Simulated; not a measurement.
# Pt12B4Pr4, PBE: a self-consistent calculation at fixed positions

Program: an electronic-structure code (development build), plane waves with its own PAW datasets. The cell is a slab in vacuum. It was generated, and needn't be a real material.

## Input

Lengths are in Å, energies in eV and positions fractional. Keys for the starting density, mixing and convergence are left out.

```yaml
crystal:
  lattice:
    - [4.099281, 0.0, 0.0]
    - [-0.154187, 5.118022, 0.0]
    - [0.0, 0.0, 28.839909]
  atoms:
    - { symbol: Pt, position: [0.508243, 0.5004, 0.036848] }
    - { symbol: Pt, position: [0.493365, 0.518928, 0.175744] }
    - { symbol: Pt, position: [0.498236, 0.526358, 0.315286] }
    - { symbol: Pt, position: [0.494262, 0.525169, 0.456789] }
    - { symbol: Pt, position: [0.994629, 0.517714, 0.102929] }
    - { symbol: Pt, position: [0.012578, 0.522337, 0.245246] }
    - { symbol: Pt, position: [0.998915, 0.531815, 0.386775] }
    - { symbol: Pt, position: [0.993658, 0.530651, 0.526409] }
    - { symbol: B, position: [0.503514, 0.674406, 0.105879] }
    - { symbol: B, position: [0.52089, 0.681687, 0.245269] }
    - { symbol: B, position: [0.511489, 0.699608, 0.386719] }
    - { symbol: B, position: [0.493277, 0.706997, 0.524901] }
    - { symbol: Pr, position: [0.004453, 0.992055, 0.034771] }
    - { symbol: Pr, position: [0.990899, 0.008172, 0.175336] }
    - { symbol: Pr, position: [0.997523, 0.022998, 0.315903] }
    - { symbol: Pr, position: [0.993209, 0.025512, 0.458274] }
    - { symbol: Pt, position: [0.503763, 0.114865, 0.104362] }
    - { symbol: Pt, position: [0.502931, 0.128262, 0.245988] }
    - { symbol: Pt, position: [0.503222, 0.141749, 0.384622] }
    - { symbol: Pt, position: [0.503041, 0.150531, 0.527091] }
kpoints:
  mp_grid: { grid: [5, 4, 1], shift: [0.0, 0.5, 0.0] }
magnetization:
  spin_polarized: false
scf:
  occupations: { method: fermi_dirac }
  lower_state_search: "off"
hamiltonian:
  pseudopotentials: { kind: paw }
  xc: pbe
basis:
  ecutwfc: 420
```

## Result

- Free energy: -178648.5861 eV per cell, -8932.4293 eV per atom (its zero depends on the PAW datasets)
- Energy extrapolated to zero smearing: -178647.6366 eV per cell
- Valence electrons: 280
- k-points at the start of the run: 10
- Spin: not polarised

Electrons near each atom are the smooth valence density's integral over a sphere (radii in Å: Pt 1.40, B 1.15, Pr 1.40). The spheres may overlap, only waves up to 11 Å⁻¹ are summed, and the values aren't ionic charges.

| Atom | Electrons |
|---|---|
| Pt 1 | 16.95 |
| Pt 2 | 17.10 |
| Pt 3 | 17.08 |
| Pt 4 | 17.09 |
| Pt 5 | 17.09 |
| Pt 6 | 17.08 |
| Pt 7 | 17.05 |
| Pt 8 | 16.94 |
| B 9 | 2.98 |
| B 10 | 2.98 |
| B 11 | 2.90 |
| B 12 | 2.71 |
| Pr 13 | 10.37 |
| Pr 14 | 10.43 |
| Pr 15 | 10.44 |
| Pr 16 | 10.40 |
| Pt 17 | 17.10 |
| Pt 18 | 17.09 |
| Pt 19 | 17.10 |
| Pt 20 | 16.91 |

Long-wave Fourier components of the smooth valence density, as its integral over the cell times exp(-iG·r), in electrons:

| h k l | d, Å | Re | Im |
|---|---|---|---|
| 0 0 1 | 28.840 | -33.7 | -152 |
| 0 0 2 | 14.420 | 27.7 | -13.6 |
| 0 0 3 | 9.613 | -27.8 | -35.0 |
| 0 0 4 | 7.210 | 18.1 | -25.3 |
| 0 0 5 | 5.768 | -20.1 | -8.28 |
| 0 1 0 | 5.118 | -44.7 | -22.5 |
| 0 1 1 | 5.039 | -4.66 | 30.2 |
| 0 1 -1 | 5.039 | 17.2 | -17.1 |
| 0 1 2 | 4.823 | -8.24 | -1.47 |
| 0 1 -2 | 4.823 | -3.82 | -3.65 |
| 0 0 6 | 4.807 | -4.20 | -31.3 |
| 0 1 3 | 4.518 | 3.83 | 10.8 |
| 0 1 -3 | 4.518 | 4.71 | -1.81 |
| 0 1 4 | 4.173 | -10.8 | 2.94 |

This state isn't known to be the ground state.
